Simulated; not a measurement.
# PbMgC2O6, r2SCANh: a self-consistent calculation at fixed positions

Program: an electronic-structure code (development build), plane waves with its own PAW datasets. The cell is a known structure type with other elements put in, then strained and with its atoms displaced. It was generated, and needn't be a real material.

## Input

Lengths are in Å, energies in eV and positions fractional. Keys for the starting density, mixing and convergence are left out.

```yaml
crystal:
  lattice:
    - [2.370704, 4.132551, -0.033844]
    - [-2.325463, 4.106432, 0.012372]
    - [-0.065521, -2.759858, 5.413472]
  atoms:
    - { symbol: Pb, position: [0.995078, 0.995401, 0.997939] }
    - { symbol: Mg, position: [0.498832, 0.501649, 0.500749] }
    - { symbol: C, position: [0.241838, 0.253346, 0.739983] }
    - { symbol: C, position: [0.757775, 0.752574, 0.259056] }
    - { symbol: O, position: [0.762573, 0.775982, 0.837772] }
    - { symbol: O, position: [0.306563, 0.767738, 0.838726] }
    - { symbol: O, position: [0.770197, 0.316395, 0.841337] }
    - { symbol: O, position: [0.232439, 0.248237, 0.170768] }
    - { symbol: O, position: [0.679939, 0.24137, 0.160863] }
    - { symbol: O, position: [0.23523, 0.687259, 0.163933] }
kpoints:
  mp_grid: { grid: [3, 3, 2], shift: [0, 0, 0] }
magnetization:
  spin_polarized: false
scf:
  occupations: { method: fermi_dirac }
hamiltonian:
  pseudopotentials: { kind: paw }
  xc: r2scanh
basis:
  ecutwfc: 500
```

## Result

The hybrid ran on the mesh above. Its free energy and density were then corrected to a 5×5×4 mesh, by adding the change that an r2SCAN run showed between the two meshes.

- Free energy: -17716.8101 eV per cell, -1771.6810 eV per atom (its zero depends on the PAW datasets)
- Valence electrons: 68
- k-points at the start of the run: 10
- Spin: not polarised

Electrons near each atom are the smooth valence density's integral over a sphere (radii in Å: Pb 1.40, Mg 1.40, C 1.06, O 0.95). The spheres may overlap, only waves up to 11 Å⁻¹ are summed, and the values aren't ionic charges.

| Atom | Electrons |
|---|---|
| Pb 1 | 16.01 |
| Mg 2 | 9.03 |
| C 3 | 2.78 |
| C 4 | 2.78 |
| O 5 | 5.91 |
| O 6 | 5.79 |
| O 7 | 5.82 |
| O 8 | 5.73 |
| O 9 | 5.76 |
| O 10 | 5.84 |

Long-wave Fourier components of the smooth valence density, as its integral over the cell times exp(-iG·r), in electrons:

| h k l | d, Å | Re | Im |
|---|---|---|---|
| 0 0 1 | 5.405 | 19.3 | -0.05 |
| 1 1 -1 | 3.997 | -0.68 | 0.53 |
| 1 0 0 | 3.956 | -0.16 | 0.05 |
| 0 1 0 | 3.952 | -0.87 | 0.30 |
| 1 0 -1 | 3.687 | 19.5 | 0.25 |
| 1 1 0 | 3.665 | 19.0 | 1.04 |
| 0 1 -1 | 3.610 | 19.2 | -0.53 |
| 1 1 -2 | 2.897 | 9.14 | 0.07 |
| 0 1 1 | 2.889 | 8.59 | 0.93 |
| 1 0 1 | 2.855 | 8.61 | 0.88 |
| 0 0 2 | 2.703 | -1.56 | 0.47 |
| 1 0 -2 | 2.567 | 7.70 | 0.26 |
| 1 1 1 | 2.542 | 8.39 | 0.71 |
| 0 1 -2 | 2.517 | 7.81 | -0.46 |

This state isn't known to be the ground state.
